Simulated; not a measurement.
# Ir2B2Pb, PBE: a self-consistent calculation at fixed positions

Program: an electronic-structure code (development build), plane waves with its own PAW datasets. The cell is a known structure type with other elements put in, at an estimated volume. It was generated, and needn't be a real material.

## Input

Lengths are in Å, energies in eV and positions fractional. Keys for the starting density, mixing and convergence are left out.

```yaml
crystal:
  lattice:
    - [0.0, 3.280059, 0.0]
    - [3.280059, 0.0, 0.0]
    - [1.640029, 1.640029, -6.985414]
  atoms:
    - { symbol: Ir, position: [0.37347, 0.37347, 0.25306], spin: 1, spin_axis: [0.2552, -0.55345, 0.79282] }
    - { symbol: Ir, position: [0.62653, 0.62653, 0.74694], spin: 1, spin_axis: [-0.96384, 0.19953, -0.17664] }
    - { symbol: B, position: [0.75, 0.25, 0.5] }
    - { symbol: B, position: [0.25, 0.75, 0.5] }
    - { symbol: Pb, position: [0.0, 0.0, 0.0] }
kpoints:
  mp_grid: { grid: [6, 6, 3], shift: [0.5, 0.5, 0.5] }
magnetization:
  noncollinear: true
  spin_orbit: false
scf:
  occupations: { method: fermi_dirac }
hamiltonian:
  pseudopotentials: { kind: paw }
  xc: pbe
basis:
  ecutwfc: 420
```

## Result

- Free energy: -36086.5903 eV per cell, -7217.3181 eV per atom (its zero depends on the PAW datasets)
- Energy extrapolated to zero smearing: -36086.5330 eV per cell
- Valence electrons: 54
- k-points at the start of the run: 33
- Spin: spinor wavefunctions, with every site's spin moment under 0.01 μB

Electrons near each atom are the smooth valence density's integral over a sphere (radii in Å: Ir 1.40, B 1.15, Pb 1.40). The spheres may overlap, only waves up to 11 Å⁻¹ are summed, and the values aren't ionic charges.

| Atom | Electrons |
|---|---|
| Ir 1 | 15.90 |
| Ir 2 | 15.90 |
| B 3 | 2.51 |
| B 4 | 2.51 |
| Pb 5 | 12.19 |

Long-wave Fourier components of the smooth valence density, as its integral over the cell times exp(-iG·r), in electrons:

| h k l | d, Å | Re | Im |
|---|---|---|---|
| 0 0 1 | 6.985 | 6.47 | 0.00 |
| 0 0 2 | 3.493 | -11.0 | 0.00 |
| 0 1 1 | 3.193 | -6.75 | 0.00 |
| 1 0 1 | 3.193 | -6.75 | 0.00 |
| 0 1 0 | 3.193 | -6.75 | 0.00 |
| 1 0 0 | 3.193 | -6.75 | 0.00 |
| 0 1 2 | 2.682 | 19.4 | 0.00 |
| 0 1 -1 | 2.682 | 19.4 | 0.00 |
| 1 0 2 | 2.682 | 19.4 | 0.00 |
| 1 0 -1 | 2.682 | 19.4 | 0.00 |
| 0 0 3 | 2.329 | 5.15 | 0.00 |
| 1 1 1 | 2.319 | 18.5 | 0.00 |
| 1 -1 0 | 2.319 | 18.5 | 0.00 |
| 1 1 0 | 2.201 | 5.90 | 0.00 |

This state isn't known to be the ground state.
